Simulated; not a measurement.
# Li4O6Cr2, revPBE: a self-consistent calculation at fixed positions

Program: an electronic-structure code (development build), plane waves with its own PAW datasets. The cell is a known structure type with other elements put in, at an estimated volume. It was generated, and needn't be a real material.

## Input

Lengths are in Å, energies in eV and positions fractional. Keys for the starting density, mixing and convergence are left out.

```yaml
crystal:
  lattice:
    - [2.613732, 4.363983, 0.0]
    - [2.613732, -4.363983, 0.0]
    - [2.002332, 0.0, -4.834531]
  atoms:
    - { symbol: Li, position: [0.733, 0.267, 0.75] }
    - { symbol: Li, position: [0.267, 0.733, 0.25] }
    - { symbol: O, position: [0.5, 0.0, 0.5] }
    - { symbol: O, position: [0.0, 0.5, 0.0] }
    - { symbol: Cr, position: [0.0919, 0.9081, 0.75], spin: 3.0 }
    - { symbol: Cr, position: [0.9081, 0.0919, 0.25], spin: 3.0 }
    - { symbol: O, position: [0.8394, 0.6762, 0.5221] }
    - { symbol: O, position: [0.3238, 0.1606, 0.9779] }
    - { symbol: O, position: [0.1606, 0.3238, 0.4779] }
    - { symbol: O, position: [0.6762, 0.8394, 0.0221] }
    - { symbol: Li, position: [0.4195, 0.5805, 0.75] }
    - { symbol: Li, position: [0.5805, 0.4195, 0.25] }
kpoints:
  mp_grid: { grid: [4, 4, 4], shift: [0.0, 0.0, 0.0] }
magnetization:
  spin_polarized: true
scf:
  occupations: { method: fermi_dirac }
hamiltonian:
  pseudopotentials: { kind: paw }
  xc: revpbe
basis:
  ecutwfc: 420
```

## Result

- Free energy: -11002.9707 eV per cell, -916.9142 eV per atom (its zero depends on the PAW datasets)
- Energy extrapolated to zero smearing: -11002.8737 eV per cell
- Valence electrons: 76
- k-points at the start of the run: 24
- Spin: collinear
- Total spin moment of the cell: about 4.0 μB

Electrons near each atom are the smooth valence density's integral over a sphere (radii in Å: Li 1.40, O 0.95, Cr 1.40). The spheres may overlap, only waves up to 11 Å⁻¹ are summed, and the values aren't ionic charges. The spin moments are the program's own, from other spheres that don't overlap.

| Atom | Electrons | Spin moment, μB |
|---|---|---|
| Li 1 | 3.55 | 0.00 |
| Li 2 | 3.55 | 0.00 |
| O 3 | 5.66 | -0.07 |
| O 4 | 5.66 | -0.07 |
| Cr 5 | 13.58 | 1.87 |
| Cr 6 | 13.58 | 1.87 |
| O 7 | 5.63 | -0.07 |
| O 8 | 5.63 | -0.07 |
| O 9 | 5.63 | -0.07 |
| O 10 | 5.63 | -0.07 |
| Li 11 | 3.47 | 0.00 |
| Li 12 | 3.47 | 0.00 |

Long-wave Fourier components of the smooth valence density, as its integral over the cell times exp(-iG·r), in electrons:

| h k l | d, Å | Re | Im |
|---|---|---|---|
| 1 -1 0 | 4.364 | 7.38 | 0.00 |
| 0 1 0 | 4.226 | 14.9 | 0.00 |
| 1 0 0 | 4.226 | 14.9 | 0.00 |
| 0 1 1 | 3.892 | -9.67 | 0.00 |
| 1 0 1 | 3.892 | 9.67 | 0.00 |
| 1 -1 -1 | 3.239 | -17.3 | 0.00 |
| 1 -1 1 | 3.239 | 17.3 | 0.00 |
| 1 0 -1 | 2.757 | -7.46 | 0.00 |
| 0 1 -1 | 2.757 | 7.46 | 0.00 |
| 1 -2 0 | 2.492 | -1.69 | 0.00 |
| 2 -1 0 | 2.492 | -1.69 | 0.00 |
| 0 1 2 | 2.488 | -5.70 | 0.00 |
| 1 0 2 | 2.488 | -5.70 | 0.00 |
| 1 -2 -1 | 2.418 | 0.32 | 0.00 |

This state isn't known to be the ground state.
